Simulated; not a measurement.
# Ge4Lu4Fe2, PBEsol: a self-consistent calculation at fixed positions

Program: an electronic-structure code (development build), plane waves with its own PAW datasets. The cell is a known structure type with other elements put in, then strained and with its atoms displaced. It was generated, and needn't be a real material.

## Input

Lengths are in Å, energies in eV and positions fractional. Keys for the starting density, mixing and convergence are left out.

```yaml
crystal:
  lattice:
    - [6.990437, 0.000744, 0.031165]
    - [0.000744, 7.018148, 0.006445]
    - [0.018369, 0.003798, 4.086671]
  atoms:
    - { symbol: Ge, position: [0.351683, 0.892696, 0.02481] }
    - { symbol: Ge, position: [0.117567, 0.407404, 0.007539] }
    - { symbol: Ge, position: [0.629659, 0.110872, 0.999226] }
    - { symbol: Ge, position: [0.883119, 0.60899, 0.994591] }
    - { symbol: Lu, position: [0.195264, 0.664149, 0.494306] }
    - { symbol: Lu, position: [0.304415, 0.185253, 0.496721] }
    - { symbol: Lu, position: [0.816284, 0.329525, 0.523776] }
    - { symbol: Lu, position: [0.66579, 0.839178, 0.497289] }
    - { symbol: Fe, position: [0.996557, 0.001168, 0.003229] }
    - { symbol: Fe, position: [0.510888, 0.48618, 0.016672] }
kpoints:
  mp_grid: { grid: [3, 3, 5], shift: [0.5, 0.5, 0.0] }
magnetization:
  spin_polarized: false
scf:
  occupations: { method: fermi_dirac, width: 0.0718 }
  lower_state_search: "off"
hamiltonian:
  pseudopotentials: { kind: paw }
  xc: pbesol
basis:
  ecutwfc: 420
```

## Result

- Free energy: -84360.8081 eV per cell, -8436.0808 eV per atom (its zero depends on the PAW datasets)
- Energy extrapolated to zero smearing: -84360.7338 eV per cell
- Valence electrons: 188
- k-points at the start of the run: 23
- Spin: not polarised

Electrons near each atom are the smooth valence density's integral over a sphere (radii in Å: Ge 1.40, Lu 1.40, Fe 1.40). The spheres may overlap, only waves up to 11 Å⁻¹ are summed, and the values aren't ionic charges.

| Atom | Electrons |
|---|---|
| Ge 1 | 13.19 |
| Ge 2 | 13.40 |
| Ge 3 | 13.19 |
| Ge 4 | 13.30 |
| Lu 5 | 22.96 |
| Lu 6 | 22.89 |
| Lu 7 | 22.92 |
| Lu 8 | 22.89 |
| Fe 9 | 15.29 |
| Fe 10 | 15.28 |

Long-wave Fourier components of the smooth valence density, as its integral over the cell times exp(-iG·r), in electrons:

| h k l | d, Å | Re | Im |
|---|---|---|---|
| 0 1 0 | 7.018 | -2.25 | -2.66 |
| 1 0 0 | 6.990 | 0.35 | -2.10 |
| 1 1 0 | 4.953 | -12.0 | 0.58 |
| 1 -1 0 | 4.952 | -17.0 | 3.10 |
| 0 0 1 | 4.087 | -8.47 | -2.00 |
| 1 0 1 | 3.542 | -0.95 | 5.67 |
| 0 1 1 | 3.534 | 3.90 | -0.41 |
| 0 1 -1 | 3.529 | -2.90 | 2.35 |
| 1 0 -1 | 3.514 | 9.32 | -0.53 |
| 0 2 0 | 3.509 | -4.61 | 3.74 |
| 2 0 0 | 3.495 | -27.4 | -4.14 |
| 1 1 1 | 3.164 | 17.9 | 2.83 |
| 1 -1 1 | 3.160 | 14.1 | -11.0 |
| 1 -1 -1 | 3.144 | 12.9 | -6.26 |

This state isn't known to be the ground state.
